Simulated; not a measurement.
# Tm2Cl2O4H4Pt, a composed functional: a self-consistent calculation at fixed positions

Program: an electronic-structure code (development build), plane waves with its own PAW datasets. The cell is a crystal's, with a point defect. It was generated, and needn't be a real material.

## Input

Lengths are in Å, energies in eV and positions fractional. Keys for the starting density, mixing and convergence are left out.

```yaml
crystal:
  lattice:
    - [6.428504, 0.03482, 0.015651]
    - [0.020063, 3.691104, -0.003613]
    - [-1.83575, -0.016411, 6.486771]
  atoms:
    - { symbol: Tm, position: [0.282829, 0.248988, 0.109451] }
    - { symbol: Tm, position: [0.720017, 0.749273, 0.894909] }
    - { symbol: Cl, position: [0.233061, 0.747925, 0.424629] }
    - { symbol: Cl, position: [0.774888, 0.252959, 0.573156] }
    - { symbol: O, position: [0.098953, 0.739087, 0.899954] }
    - { symbol: O, position: [0.886786, 0.241865, 0.088371] }
    - { symbol: H, position: [0.131417, 0.761802, 0.770976] }
    - { symbol: H, position: [0.875597, 0.25595, 0.240973] }
    - { symbol: O, position: [0.538928, 0.75501, 0.164107] }
    - { symbol: O, position: [0.454011, 0.252789, 0.837133] }
    - { symbol: H, position: [0.657316, 0.748475, 0.309478] }
    - { symbol: H, position: [0.345751, 0.246304, 0.704781] }
    - { symbol: Pt, position: [0.115041, 0.229619, 0.582029] }
kpoints:
  mp_grid: { grid: [3, 5, 3], shift: [0.5, 0.5, 0.0] }
magnetization:
  spin_polarized: false
scf:
  occupations: { method: fermi_dirac }
  lower_state_search: standard
hamiltonian:
  pseudopotentials: { kind: paw }
  xc: { exchange: r2scan, correlation: pbesol }
basis:
  ecutwfc: 500
```

## Result

- Free energy: -42943.3631 eV per cell, -3303.3356 eV per atom (its zero depends on the PAW datasets)
- Energy extrapolated to zero smearing: -42942.9900 eV per cell
- Valence electrons: 106
- k-points at the start of the run: 23
- Spin: not polarised

Electrons near each atom are the smooth valence density's integral over a sphere (radii in Å: Tm 1.40, Cl 1.28, O 0.95, H 0.66, Pt 1.40). The spheres may overlap, only waves up to 11 Å⁻¹ are summed, and the values aren't ionic charges.

| Atom | Electrons |
|---|---|
| Tm 1 | 20.72 |
| Tm 2 | 20.72 |
| Cl 3 | 6.46 |
| Cl 4 | 6.48 |
| O 5 | 5.91 |
| O 6 | 5.83 |
| H 7 | 1.14 |
| H 8 | 0.87 |
| O 9 | 5.81 |
| O 10 | 5.90 |
| H 11 | 0.84 |
| H 12 | 1.29 |
| Pt 13 | 17.51 |

Long-wave Fourier components of the smooth valence density, as its integral over the cell times exp(-iG·r), in electrons:

| h k l | d, Å | Re | Im |
|---|---|---|---|
| 0 0 1 | 6.491 | 22.7 | 7.74 |
| 1 0 0 | 6.190 | 3.59 | -10.3 |
| 1 0 -1 | 5.242 | 0.34 | 2.82 |
| 1 0 1 | 3.975 | -27.3 | 14.0 |
| 0 1 0 | 3.691 | 1.56 | -12.8 |
| 1 0 -2 | 3.259 | 35.1 | 4.52 |
| 0 0 2 | 3.246 | 15.0 | -9.74 |
| 0 1 -1 | 3.211 | 7.20 | 9.92 |
| 0 1 1 | 3.206 | -9.58 | 10.2 |
| 1 1 0 | 3.184 | -27.7 | -9.09 |
| 1 -1 0 | 3.156 | 29.5 | 7.38 |
| 2 0 -1 | 3.142 | -25.5 | 9.19 |
| 2 0 0 | 3.095 | -25.4 | -9.75 |
| 1 1 -1 | 3.032 | -17.3 | 11.6 |

This state isn't known to be the ground state.
